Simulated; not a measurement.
# Au3In6, PBE: a self-consistent calculation at fixed positions

Program: an electronic-structure code (development build), plane waves with its own PAW datasets. The cell is a slab in vacuum. It was generated, and needn't be a real material.

## Input

Lengths are in Å, energies in eV and positions fractional. Keys for the starting density, mixing and convergence are left out.

```yaml
crystal:
  lattice:
    - [4.621063, 0.0, 0.0]
    - [2.365864, 4.031196, 0.0]
    - [0.0, 0.0, 26.11991183]
  atoms:
    - { symbol: Au, position: [0.145466, 0.182476, 0.38063234] }
    - { symbol: Au, position: [0.464309, 0.607536, 0.51164771] }
    - { symbol: Au, position: [0.82781, 0.826951, 0.64804045] }
    - { symbol: In, position: [0.410475, 0.581603, 0.41041155] }
    - { symbol: In, position: [0.769931, 0.898456, 0.52795237] }
    - { symbol: In, position: [0.136009, 0.212957, 0.67457777] }
    - { symbol: In, position: [0.748809, 0.862275, 0.32542223] }
    - { symbol: In, position: [0.130382, 0.228027, 0.46411944] }
    - { symbol: In, position: [0.575646, 0.560457, 0.61207362] }
kpoints:
  mp_grid: { grid: [5, 5, 1], shift: [0.5, 0.0, 0.0] }
magnetization:
  spin_polarized: false
scf:
  occupations: { method: fermi_dirac }
  lower_state_search: "off"
hamiltonian:
  pseudopotentials: { kind: paw }
  xc: pbe
efield:
  axis: 3
  dipole_correction: true
basis:
  ecutwfc: 420
```

## Result

- Free energy: -73031.0774 eV per cell, -8114.5642 eV per atom (its zero depends on the PAW datasets)
- Energy extrapolated to zero smearing: -73030.9872 eV per cell
- Valence electrons: 135
- k-points at the start of the run: 13
- Spin: not polarised

Electrons near each atom are the smooth valence density's integral over a sphere (radii in Å: Au 1.40, In 1.40). The spheres may overlap, only waves up to 11 Å⁻¹ are summed, and the values aren't ionic charges.

| Atom | Electrons |
|---|---|
| Au 1 | 18.24 |
| Au 2 | 18.13 |
| Au 3 | 18.09 |
| In 4 | 11.63 |
| In 5 | 11.60 |
| In 6 | 11.51 |
| In 7 | 11.32 |
| In 8 | 11.97 |
| In 9 | 11.78 |

Long-wave Fourier components of the smooth valence density, as its integral over the cell times exp(-iG·r), in electrons:

| h k l | d, Å | Re | Im |
|---|---|---|---|
| 0 0 1 | 26.120 | -102 | 4.48 |
| 0 0 2 | 13.060 | 30.1 | -1.88 |
| 0 0 3 | 8.707 | 22.2 | -6.98 |
| 0 0 4 | 6.530 | -24.3 | 13.6 |
| 0 0 5 | 5.224 | -7.01 | -9.80 |
| 0 0 6 | 4.353 | 33.3 | -3.96 |
| 1 1 0 | 4.033 | -9.48 | -14.4 |
| 0 1 0 | 4.031 | 1.51 | 11.0 |
| 1 1 1 | 3.986 | -3.62 | 13.2 |
| 1 1 -1 | 3.986 | 4.23 | 13.1 |
| 1 0 0 | 3.985 | -1.10 | 2.10 |
| 0 1 1 | 3.984 | -4.33 | -12.2 |
| 0 1 -1 | 3.984 | 12.3 | -5.81 |
| 1 0 1 | 3.940 | -5.33 | 2.84 |

This state isn't known to be the ground state.
